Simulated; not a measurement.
# Zn2O2CaAs2, HSE06: a self-consistent calculation at fixed positions

Program: an electronic-structure code (development build), plane waves with its own PAW datasets. The cell is a known structure type with other elements put in, at an estimated volume. It was generated, and needn't be a real material.

## Input

Lengths are in Å, energies in eV and positions fractional. Keys for the starting density, mixing and convergence are left out.

```yaml
crystal:
  lattice:
    - [2.666007, 4.617657, 0.0]
    - [-2.666007, 4.617657, 0.0]
    - [0.0, 0.0, 7.895085]
  atoms:
    - { symbol: Zn, position: [0.6667, 0.6666, 0.7] }
    - { symbol: Zn, position: [0.3333, 0.3334, 0.3] }
    - { symbol: O, position: [0.6667, 0.6666, 0.45] }
    - { symbol: O, position: [0.3333, 0.3334, 0.55] }
    - { symbol: Ca, position: [0.0, 0.0, 0.0] }
    - { symbol: As, position: [0.6667, 0.6666, 0.25] }
    - { symbol: As, position: [0.3333, 0.3334, 0.75] }
kpoints:
  mp_grid: { grid: [2, 2, 1], shift: [0, 0, 0] }
magnetization:
  spin_polarized: false
scf:
  occupations: { method: gaussian, width: 0.0112 }
hamiltonian:
  pseudopotentials: { kind: paw }
  xc: hse06
basis:
  ecutwfc: 420
```

## Result

The hybrid ran on the mesh above. Its free energy and density were then corrected to a 4×4×3 mesh, by adding the change that a PBE run showed between the two meshes.

- Free energy: -19300.5118 eV per cell, -2757.2160 eV per atom (its zero depends on the PAW datasets)
- Valence electrons: 76
- k-points at the start of the run: 3
- Spin: not polarised

Electrons near each atom are the smooth valence density's integral over a sphere (radii in Å: Zn 1.40, O 0.95, Ca 1.40, As 1.40). The spheres may overlap, only waves up to 11 Å⁻¹ are summed, and the values aren't ionic charges.

| Atom | Electrons |
|---|---|
| Zn 1 | 10.97 |
| Zn 2 | 10.97 |
| O 3 | 5.92 |
| O 4 | 5.92 |
| Ca 5 | 8.16 |
| As 6 | 14.92 |
| As 7 | 14.92 |

Long-wave Fourier components of the smooth valence density, as its integral over the cell times exp(-iG·r), in electrons:

| h k l | d, Å | Re | Im |
|---|---|---|---|
| 0 0 1 | 7.895 | -9.16 | 0.00 |
| 0 1 0 | 4.618 | -20.6 | 0.00 |
| 1 0 0 | 4.618 | -20.6 | 0.00 |
| 1 1 0 | 4.618 | -20.6 | 0.00 |
| 0 1 1 | 3.986 | 21.5 | 0.00 |
| 0 1 -1 | 3.986 | 7.30 | 0.00 |
| 1 0 1 | 3.986 | 21.5 | 0.00 |
| 1 0 -1 | 3.986 | 7.29 | 0.00 |
| 1 1 1 | 3.986 | 7.29 | 0.00 |
| 1 1 -1 | 3.986 | 21.5 | 0.00 |
| 0 0 2 | 3.947 | -23.7 | 0.00 |
| 0 1 2 | 3.001 | 22.7 | 0.00 |
| 0 1 -2 | 3.001 | 14.7 | 0.00 |
| 1 0 2 | 3.001 | 22.7 | 0.00 |

This state isn't known to be the ground state.
